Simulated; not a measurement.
# Cr2S2, r2SCAN: a self-consistent calculation at fixed positions

Program: an electronic-structure code (development build), plane waves with its own PAW datasets. The cell is a known structure type with other elements put in, at an estimated volume. It was generated, and needn't be a real material.

## Input

Lengths are in Å, energies in eV and positions fractional. Keys for the starting density, mixing and convergence are left out.

```yaml
crystal:
  lattice:
    - [5.29215938, 2.64607969, 2.64607969]
    - [2.64607969, 5.29215938, 2.64607969]
    - [2.64607969, 2.64607969, 5.29215938]
  atoms:
    - { symbol: Cr, position: [0.0, 0.0, 0.0], spin: 4.0 }
    - { symbol: Cr, position: [0.5, 0.5, 0.5], spin: 4.0 }
    - { symbol: S, position: [0.25, 0.25, 0.25] }
    - { symbol: S, position: [0.75, 0.75, 0.75] }
kpoints:
  mp_grid: { grid: [6, 6, 6], shift: [0.5, 0.5, 0.5] }
magnetization:
  spin_polarized: true
scf:
  occupations: { method: fermi_dirac, width: 0.0863 }
hamiltonian:
  pseudopotentials: { kind: paw }
  xc: r2scan
basis:
  ecutwfc: 500
```

## Result

- Free energy: -8580.2585 eV per cell, -2145.0646 eV per atom (its zero depends on the PAW datasets)
- Energy extrapolated to zero smearing: -8580.2396 eV per cell
- Valence electrons: 40
- k-points at the start of the run: 28
- Spin: collinear
- Total spin moment of the cell: about 8.0 μB

Electrons near each atom are the smooth valence density's integral over a sphere (radii in Å: Cr 1.40, S 1.32). The spheres may overlap, only waves up to 11 Å⁻¹ are summed, and the values aren't ionic charges. The spin moments are the program's own, from other spheres that don't overlap.

| Atom | Electrons | Spin moment, μB |
|---|---|---|
| Cr 1 | 12.87 | 3.69 |
| Cr 2 | 12.87 | 3.69 |
| S 3 | 5.39 | -0.09 |
| S 4 | 5.39 | -0.09 |

Long-wave Fourier components of the smooth valence density, as the integral over the cell of the density times exp(-iG·r), in electrons:

| h k l | d, Å | Re | Im |
|---|---|---|---|
| 0 1 1 | 3.055 | 13.5 | 0.00 |
| 1 0 1 | 3.055 | 13.5 | 0.00 |
| 1 1 0 | 3.055 | 13.5 | 0.00 |
| 2 2 2 | 3.055 | 13.5 | 0.00 |
| 2 1 1 | 2.646 | 21.3 | 0.00 |
| 1 1 2 | 2.646 | 21.3 | 0.00 |
| 1 2 1 | 2.646 | 21.3 | 0.00 |
| 0 1 -1 | 1.871 | 13.6 | 0.00 |
| 1 0 -1 | 1.871 | 13.6 | 0.00 |
| 1 -1 0 | 1.871 | 13.6 | 0.00 |
| 3 2 3 | 1.871 | 13.6 | 0.00 |
| 3 3 2 | 1.871 | 13.6 | 0.00 |
| 2 3 3 | 1.871 | 13.6 | 0.00 |
| 2 0 0 | 1.596 | 10.0 | 0.00 |

This state isn't known to be the ground state.
